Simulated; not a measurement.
# TlBr, PBE: a self-consistent calculation at fixed positions

Program: an electronic-structure code (development build), plane waves with its own PAW datasets. The cell matches entry 9008825 of the Crystallography Open Database, at 0.998 times its volume per atom.

## Input

Lengths are in Å, energies in eV and positions fractional. Keys for the starting density, mixing and convergence are left out.

```yaml
crystal:
  lattice:
    - [3.977518, 0.0, 0.0]
    - [0.0, 3.977518, 0.0]
    - [0.0, 0.0, 3.977518]
  atoms:
    - { symbol: Tl, position: [0.0, 0.0, 0.0] }
    - { symbol: Br, position: [0.5, 0.5, 0.5] }
kpoints:
  mp_grid: { grid: [5, 5, 5], shift: [0.5, 0.5, 0.5] }
magnetization:
  spin_polarized: false
scf:
  occupations: { method: fermi_dirac }
  lower_state_search: "off"
hamiltonian:
  pseudopotentials: { kind: paw }
  xc: pbe
basis:
  ecutwfc: 420
```

## Result

- Free energy: -14228.9943 eV per cell, -7114.4972 eV per atom (its zero depends on the PAW datasets)
- Energy extrapolated to zero smearing: -14228.9943 eV per cell
- Valence electrons: 20
- k-points at the start of the run: 10
- Spin: not polarised

Electrons near each atom are the smooth valence density's integral over a sphere (radii in Å: Tl 1.40, Br 1.40). The spheres may overlap, only waves up to 11 Å⁻¹ are summed, and the values aren't ionic charges.

| Atom | Electrons |
|---|---|
| Tl 1 | 11.12 |
| Br 2 | 6.03 |

Long-wave Fourier components of the smooth valence density, as its integral over the cell times exp(-iG·r), in electrons:

| h k l | d, Å | Re | Im |
|---|---|---|---|
| 0 0 1 | 3.978 | 4.46 | 0.00 |
| 0 1 0 | 3.978 | 4.46 | 0.00 |
| 1 0 0 | 3.978 | 4.46 | 0.00 |
| 0 1 1 | 2.812 | 8.96 | 0.00 |
| 0 1 -1 | 2.812 | 8.96 | 0.00 |
| 1 0 1 | 2.812 | 8.96 | 0.00 |
| 1 0 -1 | 2.812 | 8.96 | 0.00 |
| 1 1 0 | 2.812 | 8.96 | 0.00 |
| 1 -1 0 | 2.812 | 8.96 | 0.00 |
| 1 1 1 | 2.296 | 3.55 | 0.00 |
| 1 1 -1 | 2.296 | 3.55 | 0.00 |
| 1 -1 1 | 2.296 | 3.55 | 0.00 |
| 1 -1 -1 | 2.296 | 3.55 | 0.00 |
| 0 0 2 | 1.989 | 4.51 | 0.00 |

This state isn't known to be the ground state.
